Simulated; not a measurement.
# Ni2Cr4O8, a composed functional: a self-consistent calculation at fixed positions

Program: an electronic-structure code (development build), plane waves with its own PAW datasets. The cell is a slab in vacuum. It was generated, and needn't be a real material.

## Input

Lengths are in Å, energies in eV and positions fractional. Keys for the starting density, mixing and convergence are left out.

```yaml
crystal:
  lattice:
    - [5.922368, 0.0, 0.0]
    - [2.933721, 5.103554, 0.0]
    - [0.0, 0.0, 20.63088653]
  atoms:
    - { symbol: Ni, position: [0.026168, 0.546651, 0.51243572] }
    - { symbol: Ni, position: [0.394392, 0.830437, 0.56314746] }
    - { symbol: Cr, position: [0.528365, 0.03075, 0.42417424] }
    - { symbol: Cr, position: [0.553068, 0.510324, 0.41200362] }
    - { symbol: Cr, position: [0.051776, 0.049565, 0.42268823] }
    - { symbol: Cr, position: [0.690447, 0.220412, 0.52920599] }
    - { symbol: O, position: [0.402101, 0.349444, 0.46507221] }
    - { symbol: O, position: [0.394162, 0.83974, 0.46480784] }
    - { symbol: O, position: [0.87409, 0.348591, 0.47131041] }
    - { symbol: O, position: [0.542554, 0.46042, 0.57926552] }
    - { symbol: O, position: [0.062081, 0.504199, 0.5874502] }
    - { symbol: O, position: [0.975276, 0.02361, 0.58799638] }
    - { symbol: O, position: [0.849814, 0.875162, 0.48081042] }
    - { symbol: O, position: [0.548046, 0.065656, 0.58381071] }
kpoints:
  mp_grid: { grid: [4, 4, 1], shift: [0.5, 0.0, 0.0] }
magnetization:
  spin_polarized: false
scf:
  occupations: { method: fermi_dirac }
  lower_state_search: "off"
hamiltonian:
  pseudopotentials: { kind: paw }
  xc: { exchange: slater, correlation: lyp }
efield:
  axis: 3
  dipole_correction: true
  amplitude: 0.254
basis:
  ecutwfc: 420
```

## Result

- Free energy: -29046.1698 eV per cell, -2074.7264 eV per atom (its zero depends on the PAW datasets)
- Energy extrapolated to zero smearing: -29045.7640 eV per cell
- Valence electrons: 140
- k-points at the start of the run: 8
- Spin: not polarised

Electrons near each atom are the smooth valence density's integral over a sphere (radii in Å: Ni 1.38, Cr 1.40, O 0.95). The spheres may overlap, only waves up to 11 Å⁻¹ are summed, and the values aren't ionic charges.

| Atom | Electrons |
|---|---|
| Ni 1 | 18.96 |
| Ni 2 | 17.42 |
| Cr 3 | 13.87 |
| Cr 4 | 13.47 |
| Cr 5 | 13.56 |
| Cr 6 | 15.27 |
| O 7 | 5.67 |
| O 8 | 5.64 |
| O 9 | 5.66 |
| O 10 | 5.63 |
| O 11 | 5.50 |
| O 12 | 5.34 |
| O 13 | 5.61 |
| O 14 | 5.39 |

Long-wave Fourier components of the smooth valence density, as the integral over the cell of the density times exp(-iG·r), in electrons:

| h k l | d, Å | Re | Im |
|---|---|---|---|
| 0 0 1 | 20.631 | -128 | -1.50 |
| 0 0 2 | 10.315 | 96.2 | 1.90 |
| 0 0 3 | 6.877 | -53.9 | -0.94 |
| 0 0 4 | 5.158 | 12.8 | -0.88 |
| 1 0 0 | 5.135 | -14.4 | 4.34 |
| 1 1 0 | 5.111 | 9.97 | -4.02 |
| 0 1 0 | 5.104 | 5.91 | -2.78 |
| 1 0 1 | 4.982 | 13.9 | -1.57 |
| 1 0 -1 | 4.982 | 9.55 | -7.05 |
| 1 1 1 | 4.961 | -10.4 | -0.16 |
| 1 1 -1 | 4.961 | -5.33 | 5.50 |
| 0 1 1 | 4.954 | -8.57 | 0.32 |
| 0 1 -1 | 4.954 | -0.17 | 4.52 |
| 1 0 2 | 4.597 | -8.09 | 0.31 |

This state isn't known to be the ground state. Spin polarisation was switched off, and a magnetic state may lie much lower.
